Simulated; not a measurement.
# CH4, r2SCAN: a self-consistent calculation at fixed positions

Program: an electronic-structure code (development build), plane waves with its own PAW datasets. The system is an isolated atom, molecule or cluster in a periodic box.

## Input

Lengths are in Å, energies in eV and positions fractional. Keys for the starting density, mixing and convergence are left out.

```yaml
crystal:
  lattice:
    - [13.327477, 0.0, 0.0]
    - [0.0, 13.439688, 0.0]
    - [0.0, 0.0, 13.289634]
  atoms:
    - { symbol: C, position: [0.516642703, 0.514246998, 0.490630114] }
    - { symbol: H, position: [0.559498806, 0.563176635, 0.441755559] }
    - { symbol: H, position: [0.514751991, 0.436823365, 0.478756489] }
    - { symbol: H, position: [0.440501194, 0.539247134, 0.473802928] }
    - { symbol: H, position: [0.536248495, 0.538340646, 0.558244441] }
kpoints:
  mp_grid: { grid: [1, 1, 1], shift: [0.0, 0.0, 0.0] }
magnetization:
  spin_polarized: false
scf:
  occupations: { method: fermi_dirac, width: 0.0553 }
  lower_state_search: "off"
hamiltonian:
  pseudopotentials: { kind: paw }
  xc: r2scan
basis:
  ecutwfc: 500
```

## Result

- Free energy: -316.3026 eV per cell, -63.2605 eV per atom (its zero depends on the PAW datasets)
- Energy extrapolated to zero smearing: -316.3026 eV per cell
- Valence electrons: 8
- k-points at the start of the run: 1
- Spin: not polarised

Electrons near each atom are the smooth valence density's integral over a sphere (radii in Å: C 1.06, H 0.66). The spheres may overlap, only waves up to 11 Å⁻¹ are summed, and the values aren't ionic charges.

| Atom | Electrons |
|---|---|
| C 1 | 4.76 |
| H 2 | 0.88 |
| H 3 | 0.92 |
| H 4 | 0.88 |
| H 5 | 1.01 |

Long-wave Fourier components of the smooth valence density, as its integral over the cell times exp(-iG·r), in electrons:

| h k l | d, Å | Re | Im |
|---|---|---|---|
| 0 1 0 | 13.440 | -7.60 | 0.81 |
| 1 0 0 | 13.328 | -7.62 | 0.72 |
| 0 0 1 | 13.290 | -7.65 | -0.52 |
| 1 1 0 | 9.463 | 7.15 | -1.43 |
| 1 -1 0 | 9.463 | 7.33 | 0.07 |
| 0 1 1 | 9.450 | 7.33 | -0.28 |
| 0 1 -1 | 9.450 | 7.21 | -1.24 |
| 1 0 1 | 9.411 | 7.33 | -0.19 |
| 1 0 -1 | 9.411 | 7.26 | -1.15 |
| 1 1 1 | 7.709 | -6.93 | 0.90 |
| 1 1 -1 | 7.709 | -6.78 | 1.76 |
| 1 -1 1 | 7.709 | -6.99 | -0.53 |
| 1 -1 -1 | 7.709 | -7.04 | 0.39 |
| 0 2 0 | 6.720 | 6.51 | -1.48 |

This state isn't known to be the ground state.
